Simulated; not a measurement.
# O8La4NiLi, PBE +U: a self-consistent calculation at fixed positions

Program: an electronic-structure code (development build), plane waves with its own PAW datasets. The cell is a known structure type with other elements put in, at an estimated volume. It was generated, and needn't be a real material.

## Input

Lengths are in Å, energies in eV and positions fractional. Keys for the starting density, mixing and convergence are left out.

```yaml
crystal:
  lattice:
    - [-5.72492313, 0.0, 0.0]
    - [0.0, -5.71886811, 0.0]
    - [0.0, 2.85943406, 6.18640833]
  symmetry: { detect: false, time_reversal: true }
  atoms:
    - { symbol: O, position: [0.747, 0.7532, 0.0] }
    - { symbol: O, position: [0.253, 0.2468, 0.0] }
    - { symbol: O, position: [0.747, 0.2468, 0.0] }
    - { symbol: O, position: [0.253, 0.7532, 0.0] }
    - { symbol: La, position: [0.0, 0.14907, 0.29814] }
    - { symbol: La, position: [0.0, 0.85093, 0.70186] }
    - { symbol: La, position: [0.5, 0.35036, 0.70072] }
    - { symbol: La, position: [0.5, 0.64964, 0.29928] }
    - { symbol: Ni, position: [0.5, 0.0, 0.0], spin: 2.0 }
    - { symbol: O, position: [0.7508, 0.0, 0.5] }
    - { symbol: O, position: [0.2492, 0.5, 0.5] }
    - { symbol: O, position: [0.2492, 0.0, 0.5] }
    - { symbol: O, position: [0.7508, 0.5, 0.5] }
    - { symbol: Li, position: [0.0, 0.5, 0.0] }
kpoints:
  mp_grid: { grid: [3, 4, 3], shift: [0.5, 0.0, 0.5] }
magnetization:
  spin_polarized: true
scf:
  occupations: { method: fermi_dirac }
  lower_state_search: "off"
hamiltonian:
  pseudopotentials: { kind: paw }
  xc: pbe
  hubbard:
    projectors: all-electron-ortho-atomic
    sites: [{ l: d, u_eff: 6.69, site: 8 }]
basis:
  ecutwfc: 420
```

## Result

- Free energy: -35600.7711 eV per cell, -2542.9122 eV per atom (its zero depends on the PAW datasets)
- Energy extrapolated to zero smearing: -35600.7223 eV per cell
- Valence electrons: 113
- k-points at the start of the run: 19
- Spin: collinear
- Total spin moment of the cell: about 1.1 μB

Electrons near each atom are the smooth valence density's integral over a sphere (radii in Å: O 0.95, La 1.40, Ni 1.38, Li 1.40). The spheres may overlap, only waves up to 11 Å⁻¹ are summed, and the values aren't ionic charges. The spin moments are the program's own, from other spheres that don't overlap.

| Atom | Electrons | Spin moment, μB |
|---|---|---|
| O 1 | 5.59 | -0.11 |
| O 2 | 5.59 | -0.11 |
| O 3 | 5.60 | -0.07 |
| O 4 | 5.60 | -0.07 |
| La 5 | 8.31 | 0.00 |
| La 6 | 8.31 | 0.00 |
| La 7 | 8.31 | 0.00 |
| La 8 | 8.31 | 0.00 |
| Ni 9 | 17.61 | 1.45 |
| O 10 | 5.71 | 0.00 |
| O 11 | 5.71 | 0.00 |
| O 12 | 5.71 | 0.00 |
| O 13 | 5.71 | 0.00 |
| Li 14 | 3.19 | 0.00 |

Eigenvalues of the Hubbard occupation matrices (spin up; spin down):

- Ni 9 3d: 0.89 0.98 1.00 1.00 1.00; 0.07 0.31 0.97 0.99 1.00

Long-wave Fourier components of the smooth valence density, as its integral over the cell times exp(-iG·r), in electrons:

| h k l | d, Å | Re | Im |
|---|---|---|---|
| 0 0 1 | 6.186 | 8.86 | 0.00 |
| 1 0 0 | 5.725 | -14.2 | 0.00 |
| 0 1 -1 | 5.191 | 14.1 | 0.00 |
| 0 1 0 | 5.191 | 14.1 | 0.00 |
| 1 0 1 | 4.202 | -13.4 | 0.00 |
| 1 0 -1 | 4.202 | -13.4 | 0.00 |
| 1 1 -1 | 3.846 | -3.17 | 0.00 |
| 1 -1 1 | 3.846 | -3.09 | 0.00 |
| 1 1 0 | 3.846 | -3.17 | 0.00 |
| 1 -1 0 | 3.846 | -3.09 | 0.00 |
| 0 1 -2 | 3.345 | 12.5 | 0.00 |
| 0 1 1 | 3.345 | 12.5 | 0.00 |
| 0 0 2 | 3.093 | 38.8 | 0.00 |
| 1 1 -2 | 2.888 | -29.6 | 0.00 |

This state isn't known to be the ground state.
